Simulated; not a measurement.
# Ta2Zn4, PBE: a self-consistent calculation at fixed positions

Program: an electronic-structure code (development build), plane waves with its own PAW datasets. The cell is disordered. It was generated, and needn't be a real material.

## Input

Lengths are in Å, energies in eV and positions fractional. Keys for the starting density, mixing and convergence are left out.

```yaml
crystal:
  lattice:
    - [5.606452, -0.384563, 0.059815]
    - [-0.116852, 4.185981, -0.500687]
    - [-0.076955, -0.202998, 4.553514]
  atoms:
    - { symbol: Ta, position: [0.157264, 0.771449, 0.262475] }
    - { symbol: Ta, position: [0.869443, 0.192915, 0.65726] }
    - { symbol: Zn, position: [0.589484, 0.869191, 0.009522] }
    - { symbol: Zn, position: [0.729104, 0.427338, 0.189375] }
    - { symbol: Zn, position: [0.303709, 0.237951, 0.960419] }
    - { symbol: Zn, position: [0.395372, 0.346244, 0.486213] }
kpoints:
  mp_grid: { grid: [3, 4, 4], shift: [0.5, 0.5, 0.0] }
magnetization:
  spin_polarized: false
scf:
  occupations: { method: fermi_dirac }
  lower_state_search: "off"
hamiltonian:
  pseudopotentials: { kind: paw }
  xc: pbe
basis:
  ecutwfc: 420
```

## Result

- Free energy: -33136.2005 eV per cell, -5522.7001 eV per atom (its zero depends on the PAW datasets)
- Energy extrapolated to zero smearing: -33136.1371 eV per cell
- Valence electrons: 74
- k-points at the start of the run: 24
- Spin: not polarised

Electrons near each atom are the smooth valence density's integral over a sphere (radii in Å: Ta 1.40, Zn 1.40). The spheres may overlap, only waves up to 11 Å⁻¹ are summed, and the values aren't ionic charges.

| Atom | Electrons |
|---|---|
| Ta 1 | 11.05 |
| Ta 2 | 10.95 |
| Zn 3 | 11.53 |
| Zn 4 | 11.76 |
| Zn 5 | 11.73 |
| Zn 6 | 11.63 |

Long-wave Fourier components of the smooth valence density, as its integral over the cell times exp(-iG·r), in electrons:

| h k l | d, Å | Re | Im |
|---|---|---|---|
| 1 0 0 | 5.593 | -9.48 | -1.41 |
| 0 0 1 | 4.497 | 7.65 | -9.83 |
| 0 1 0 | 4.141 | -2.66 | -14.4 |
| 1 0 -1 | 3.538 | -6.41 | 1.23 |
| 1 -1 0 | 3.497 | 3.27 | -4.33 |
| 1 0 1 | 3.472 | -7.75 | 4.45 |
| 0 1 -1 | 3.330 | -3.87 | -1.90 |
| 1 1 0 | 3.181 | 0.20 | 1.78 |
| 1 -1 1 | 2.946 | -16.3 | 7.94 |
| 0 1 1 | 2.825 | 15.8 | 14.0 |
| 2 0 0 | 2.796 | -11.3 | 3.94 |
| 1 1 -1 | 2.782 | -14.9 | -3.20 |
| 1 -1 -1 | 2.606 | 11.9 | -3.58 |
| 1 1 1 | 2.445 | -17.0 | -14.5 |

This state isn't known to be the ground state.
